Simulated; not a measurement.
# Lu2Si2Al, PBE: a self-consistent calculation at fixed positions

Program: an electronic-structure code (development build), plane waves with its own PAW datasets. The cell is a slab in vacuum. It was generated, and needn't be a real material.

## Input

Lengths are in Å, energies in eV and positions fractional. Keys for the starting density, mixing and convergence are left out.

```yaml
crystal:
  lattice:
    - [5.421358, 0.0, 0.0]
    - [-1.450405, 3.699999, 0.0]
    - [0.0, 0.0, 12.03331]
  atoms:
    - { symbol: Lu, position: [0.931798, 0.041572, 0.218777] }
    - { symbol: Lu, position: [0.338675, 0.735796, 0.056098] }
    - { symbol: Si, position: [0.50377, 0.319106, 0.219321] }
    - { symbol: Si, position: [0.767481, 0.460523, 0.052956] }
    - { symbol: Al, position: [0.331476, 0.740401, 0.329729] }
kpoints:
  mp_grid: { grid: [4, 5, 1], shift: [0.5, 0.0, 0.0] }
magnetization:
  spin_polarized: false
scf:
  occupations: { method: fermi_dirac }
  lower_state_search: "off"
hamiltonian:
  pseudopotentials: { kind: paw }
  xc: pbe
basis:
  ecutwfc: 420
```

## Result

- Free energy: -31273.8145 eV per cell, -6254.7629 eV per atom (its zero depends on the PAW datasets)
- Energy extrapolated to zero smearing: -31273.7382 eV per cell
- Valence electrons: 61
- k-points at the start of the run: 10
- Spin: not polarised

Electrons near each atom are the smooth valence density's integral over a sphere (radii in Å: Lu 1.40, Si 1.40, Al 1.40). The spheres may overlap, only waves up to 11 Å⁻¹ are summed, and the values aren't ionic charges.

| Atom | Electrons |
|---|---|
| Lu 1 | 22.87 |
| Lu 2 | 22.84 |
| Si 3 | 3.51 |
| Si 4 | 3.31 |
| Al 5 | 1.96 |

Long-wave Fourier components of the smooth valence density, as its integral over the cell times exp(-iG·r), in electrons:

| h k l | d, Å | Re | Im |
|---|---|---|---|
| 0 0 1 | 12.033 | 30.4 | -39.4 |
| 0 0 2 | 6.017 | -5.15 | -24.4 |
| 1 0 0 | 5.047 | 5.03 | -7.84 |
| 1 0 1 | 4.654 | -4.53 | -23.6 |
| 1 0 -1 | 4.654 | -8.44 | 0.01 |
| 0 0 3 | 4.011 | -0.27 | -0.83 |
| 1 0 2 | 3.867 | -27.7 | -17.8 |
| 1 0 -2 | 3.867 | -16.1 | -17.9 |
| 0 1 0 | 3.700 | 14.1 | 12.9 |
| 1 -1 0 | 3.696 | -1.21 | 20.8 |
| 0 1 1 | 3.537 | 1.44 | -0.44 |
| 0 1 -1 | 3.537 | -0.52 | 31.2 |
| 1 -1 1 | 3.533 | 2.87 | 2.31 |
| 1 -1 -1 | 3.533 | -25.1 | 19.6 |

This state isn't known to be the ground state.
